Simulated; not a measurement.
# Ir10Ce2, PBE: a self-consistent calculation at fixed positions

Program: an electronic-structure code (development build), plane waves with its own PAW datasets. The cell is strained, with displaced atoms. It was generated, and needn't be a real material.

## Input

Lengths are in Å, energies in eV and positions fractional. Keys for the starting density, mixing and convergence are left out.

```yaml
crystal:
  lattice:
    - [5.375588, 0.044048, -0.000924]
    - [-2.650404, 4.684566, 4.428132]
    - [2.64889, -4.63856, 4.378585]
  atoms:
    - { symbol: Ir, position: [0.327644, 0.830885, 0.160887] }
    - { symbol: Ir, position: [0.338662, 0.339786, 0.661995] }
    - { symbol: Ir, position: [0.666101, 0.674393, 0.34008] }
    - { symbol: Ir, position: [0.660142, 0.163008, 0.831985] }
    - { symbol: Ce, position: [0.985378, 0.996671, 0.999171] }
    - { symbol: Ce, position: [0.019544, 0.509654, 0.494173] }
    - { symbol: Ir, position: [0.507164, 0.238697, 0.233575] }
    - { symbol: Ir, position: [0.487127, 0.740325, 0.756156] }
    - { symbol: Ir, position: [0.508578, 0.491199, 0.983651] }
    - { symbol: Ir, position: [0.498474, 0.995027, 0.492019] }
    - { symbol: Ir, position: [0.008301, 0.518666, 0.004705] }
    - { symbol: Ir, position: [0.986826, 0.997581, 0.496374] }
kpoints:
  mp_grid: { grid: [4, 3, 3], shift: [0.0, 0.5, 0.0] }
magnetization:
  spin_polarized: false
scf:
  occupations: { method: fermi_dirac }
  lower_state_search: "off"
hamiltonian:
  pseudopotentials: { kind: paw }
  xc: pbe
basis:
  ecutwfc: 420
```

## Result

- Free energy: -132507.9191 eV per cell, -11042.3266 eV per atom (its zero depends on the PAW datasets)
- Energy extrapolated to zero smearing: -132507.6513 eV per cell
- Valence electrons: 194
- k-points at the start of the run: 19
- Spin: not polarised

Electrons near each atom are the smooth valence density's integral over a sphere (radii in Å: Ir 1.40, Ce 1.40). The spheres may overlap, only waves up to 11 Å⁻¹ are summed, and the values aren't ionic charges.

| Atom | Electrons |
|---|---|
| Ir 1 | 16.09 |
| Ir 2 | 15.98 |
| Ir 3 | 16.03 |
| Ir 4 | 16.02 |
| Ce 5 | 9.27 |
| Ce 6 | 9.27 |
| Ir 7 | 16.01 |
| Ir 8 | 16.12 |
| Ir 9 | 16.07 |
| Ir 10 | 16.05 |
| Ir 11 | 16.06 |
| Ir 12 | 16.01 |

Long-wave Fourier components of the smooth valence density, as its integral over the cell times exp(-iG·r), in electrons:

| h k l | d, Å | Re | Im |
|---|---|---|---|
| 0 1 0 | 6.449 | 0.50 | 3.36 |
| 0 0 1 | 6.383 | 1.49 | 0.21 |
| 1 0 0 | 4.695 | -38.8 | -0.03 |
| 0 1 -1 | 4.683 | -37.1 | 2.96 |
| 1 -1 1 | 4.629 | -38.7 | -1.46 |
| 1 -1 0 | 4.589 | -1.91 | 0.27 |
| 1 0 1 | 4.587 | -0.15 | -3.12 |
| 0 1 1 | 4.403 | -10.7 | -4.51 |
| 1 1 0 | 3.309 | 1.58 | 5.43 |
| 1 0 -1 | 3.292 | -1.99 | 1.95 |
| 1 -2 1 | 3.264 | -0.29 | 1.07 |
| 1 -1 2 | 3.246 | -1.32 | 2.15 |
| 0 2 0 | 3.225 | 9.89 | -2.97 |
| 1 1 1 | 3.220 | 10.6 | 5.05 |

This state isn't known to be the ground state.
